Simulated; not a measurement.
# Rh8Sn4V4, r2SCAN: a self-consistent calculation at fixed positions

Program: an electronic-structure code (development build), plane waves with its own PAW datasets. The cell is strained, with displaced atoms. It was generated, and needn't be a real material.

## Input

Lengths are in Å, energies in eV and positions fractional. Keys for the starting density, mixing and convergence are left out.

```yaml
crystal:
  lattice:
    - [5.719989, 0.053363, 0.059795]
    - [0.053363, 5.797426, -0.081482]
    - [0.075886, -0.103409, 7.171825]
  atoms:
    - { symbol: Rh, position: [0.976032, 0.503987, 0.00177] }
    - { symbol: Rh, position: [0.977564, 0.501882, 0.509846] }
    - { symbol: Rh, position: [0.454454, 0.994311, 0.016337] }
    - { symbol: Rh, position: [0.514581, 0.044828, 0.522597] }
    - { symbol: Sn, position: [0.249955, 0.235279, 0.228195] }
    - { symbol: Sn, position: [0.275032, 0.748285, 0.772987] }
    - { symbol: Sn, position: [0.781012, 0.746747, 0.282014] }
    - { symbol: Sn, position: [0.759891, 0.256074, 0.737839] }
    - { symbol: V, position: [0.223129, 0.28481, 0.748603] }
    - { symbol: V, position: [0.246607, 0.741656, 0.255995] }
    - { symbol: V, position: [0.744033, 0.756561, 0.757809] }
    - { symbol: V, position: [0.705638, 0.267362, 0.253436] }
    - { symbol: Rh, position: [1.3e-05, 0.010278, 0.972421] }
    - { symbol: Rh, position: [0.444437, 0.503144, 0.499609] }
    - { symbol: Rh, position: [0.523939, 0.503256, 0.016534] }
    - { symbol: Rh, position: [0.967719, 0.984851, 0.505072] }
kpoints:
  mp_grid: { grid: [3, 3, 3], shift: [0.0, 0.0, 0.5] }
magnetization:
  spin_polarized: false
scf:
  occupations: { method: fermi_dirac, width: 0.0122 }
  lower_state_search: "off"
hamiltonian:
  pseudopotentials: { kind: paw }
  xc: r2scan
basis:
  ecutwfc: 500
```

## Result

- Free energy: -87147.3041 eV per cell, -5446.7065 eV per atom (its zero depends on the PAW datasets)
- Energy extrapolated to zero smearing: -87147.3015 eV per cell
- Valence electrons: 244
- k-points at the start of the run: 14
- Spin: not polarised

Electrons near each atom are the smooth valence density's integral over a sphere (radii in Å: Rh 1.40, Sn 1.40, V 1.40). The spheres may overlap, only waves up to 11 Å⁻¹ are summed, and the values aren't ionic charges.

| Atom | Electrons |
|---|---|
| Rh 1 | 16.56 |
| Rh 2 | 16.63 |
| Rh 3 | 16.69 |
| Rh 4 | 16.58 |
| Sn 5 | 12.73 |
| Sn 6 | 12.73 |
| Sn 7 | 12.75 |
| Sn 8 | 12.82 |
| V 9 | 12.35 |
| V 10 | 12.24 |
| V 11 | 12.29 |
| V 12 | 12.31 |
| Rh 13 | 16.55 |
| Rh 14 | 16.58 |
| Rh 15 | 16.57 |
| Rh 16 | 16.64 |

Long-wave Fourier components of the smooth valence density, as its integral over the cell times exp(-iG·r), in electrons:

| h k l | d, Å | Re | Im |
|---|---|---|---|
| 0 0 1 | 7.168 | -0.38 | 3.14 |
| 0 1 0 | 5.795 | -4.19 | -1.64 |
| 1 0 0 | 5.718 | 0.89 | 1.24 |
| 0 1 -1 | 4.571 | 0.22 | -1.12 |
| 1 0 1 | 4.518 | -2.36 | -0.80 |
| 0 1 1 | 4.444 | 1.29 | 4.05 |
| 1 0 -1 | 4.424 | 0.80 | -11.4 |
| 1 1 0 | 4.109 | 0.17 | 3.65 |
| 1 -1 0 | 4.032 | -0.28 | -4.81 |
| 0 0 2 | 3.584 | 22.8 | -2.57 |
| 1 1 -1 | 3.573 | -2.95 | -19.0 |
| 1 -1 1 | 3.568 | -12.0 | -7.65 |
| 1 1 1 | 3.558 | 4.37 | -19.6 |
| 1 -1 -1 | 3.463 | 12.5 | -6.35 |

This state isn't known to be the ground state.
